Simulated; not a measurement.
# KV, PBE: a self-consistent calculation at fixed positions

Program: an electronic-structure code (development build), plane waves with its own PAW datasets. The cell is a known structure type with other elements put in, then strained and with its atoms displaced. It was generated, and needn't be a real material.

## Input

Lengths are in Å, energies in eV and positions fractional. Keys for the starting density, mixing and convergence are left out.

```yaml
crystal:
  lattice:
    - [3.578124, 0.049123, -0.040812]
    - [0.049123, 3.586317, 0.018822]
    - [-0.040812, 0.018822, 3.454584]
  atoms:
    - { symbol: K, position: [0.527999, 0.509262, 0.500815] }
    - { symbol: V, position: [0.981847, 0.002713, 0.000654] }
kpoints:
  mp_grid: { grid: [5, 5, 5], shift: [0.0, 0.5, 0.5] }
magnetization:
  spin_polarized: false
scf:
  occupations: { method: fermi_dirac }
  lower_state_search: "off"
hamiltonian:
  pseudopotentials: { kind: paw }
  xc: pbe
basis:
  ecutwfc: 420
```

## Result

- Free energy: -4445.1526 eV per cell, -2222.5763 eV per atom (its zero depends on the PAW datasets)
- Energy extrapolated to zero smearing: -4445.0482 eV per cell
- Valence electrons: 22
- k-points at the start of the run: 63
- Spin: not polarised

Electrons near each atom are the smooth valence density's integral over a sphere (radii in Å: K 1.40, V 1.40). The spheres may overlap, only waves up to 11 Å⁻¹ are summed, and the values aren't ionic charges.

| Atom | Electrons |
|---|---|
| K 1 | 8.10 |
| V 2 | 11.76 |

Long-wave Fourier components of the smooth valence density, as its integral over the cell times exp(-iG·r), in electrons:

| h k l | d, Å | Re | Im |
|---|---|---|---|
| 0 1 0 | 3.585 | 3.52 | 0.17 |
| 1 0 0 | 3.576 | 3.56 | 2.03 |
| 0 0 1 | 3.454 | 3.45 | -0.01 |
| 1 1 0 | 2.568 | 11.4 | -0.28 |
| 1 0 -1 | 2.514 | 11.2 | 0.14 |
| 0 1 1 | 2.501 | 11.3 | -0.41 |
| 1 -1 0 | 2.498 | 11.2 | 0.45 |
| 0 1 -1 | 2.474 | 11.2 | -0.31 |
| 1 0 1 | 2.456 | 11.0 | 0.05 |
| 1 1 -1 | 2.069 | 2.83 | 1.33 |
| 1 1 1 | 2.052 | 2.84 | 1.29 |
| 1 -1 -1 | 2.047 | 2.74 | 1.15 |
| 1 -1 1 | 2.001 | 2.72 | 1.10 |
| 0 2 0 | 1.793 | 7.51 | -0.45 |

This state isn't known to be the ground state.
